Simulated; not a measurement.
# Ga2Ge2Yb2, PBE: a self-consistent calculation at fixed positions

Program: an electronic-structure code (development build), plane waves with its own PAW datasets. The cell is a known structure type with other elements put in, then strained and with its atoms displaced. It was generated, and needn't be a real material.

## Input

Lengths are in Å, energies in eV and positions fractional. Keys for the starting density, mixing and convergence are left out.

```yaml
crystal:
  lattice:
    - [4.57549, -0.061356, 0.033923]
    - [-2.340881, 4.04129, -0.037628]
    - [0.055113, -0.03877, 7.282408]
  atoms:
    - { symbol: Ga, position: [0.394694, 0.69873, 0.082142] }
    - { symbol: Ga, position: [0.695486, 0.345441, 0.553332] }
    - { symbol: Ge, position: [0.284863, 0.655231, 0.445342] }
    - { symbol: Ge, position: [0.692505, 0.351624, 0.908356] }
    - { symbol: Yb, position: [0.929047, 0.973558, 0.269553] }
    - { symbol: Yb, position: [0.975594, 0.019494, 0.751859] }
kpoints:
  mp_grid: { grid: [5, 5, 3], shift: [0.0, 0.0, 0.5] }
magnetization:
  spin_polarized: false
scf:
  occupations: { method: fermi_dirac }
  lower_state_search: "off"
hamiltonian:
  pseudopotentials: { kind: paw }
  xc: pbe
basis:
  ecutwfc: 420
```

## Result

- Free energy: -43747.2598 eV per cell, -7291.2100 eV per atom (its zero depends on the PAW datasets)
- Energy extrapolated to zero smearing: -43747.1754 eV per cell
- Valence electrons: 102
- k-points at the start of the run: 38
- Spin: not polarised

Electrons near each atom are the smooth valence density's integral over a sphere (radii in Å: Ga 1.40, Ge 1.40, Yb 1.40). The spheres may overlap, only waves up to 11 Å⁻¹ are summed, and the values aren't ionic charges.

| Atom | Electrons |
|---|---|
| Ga 1 | 12.00 |
| Ga 2 | 12.13 |
| Ge 3 | 12.96 |
| Ge 4 | 12.90 |
| Yb 5 | 22.19 |
| Yb 6 | 22.10 |

Long-wave Fourier components of the smooth valence density, as the integral over the cell of the density times exp(-iG·r), in electrons:

| h k l | d, Å | Re | Im |
|---|---|---|---|
| 0 0 1 | 7.282 | -4.68 | 0.89 |
| 1 -1 0 | 4.019 | 13.2 | 10.6 |
| 0 1 0 | 4.009 | 15.4 | 2.38 |
| 1 0 0 | 3.928 | 17.6 | 14.0 |
| 0 0 2 | 3.641 | -10.2 | 6.67 |
| 1 -1 1 | 3.546 | 17.5 | -0.45 |
| 0 1 -1 | 3.527 | -19.1 | 1.59 |
| 0 1 1 | 3.497 | 20.8 | -1.38 |
| 1 -1 -1 | 3.492 | -11.9 | 1.24 |
| 1 0 1 | 3.469 | -16.2 | 6.21 |
| 1 0 -1 | 3.446 | 3.49 | -0.18 |
| 1 -1 2 | 2.723 | -37.2 | -6.58 |
| 0 1 -2 | 2.709 | -45.2 | -0.33 |
| 0 1 2 | 2.682 | -37.2 | 2.04 |

This state isn't known to be the ground state.
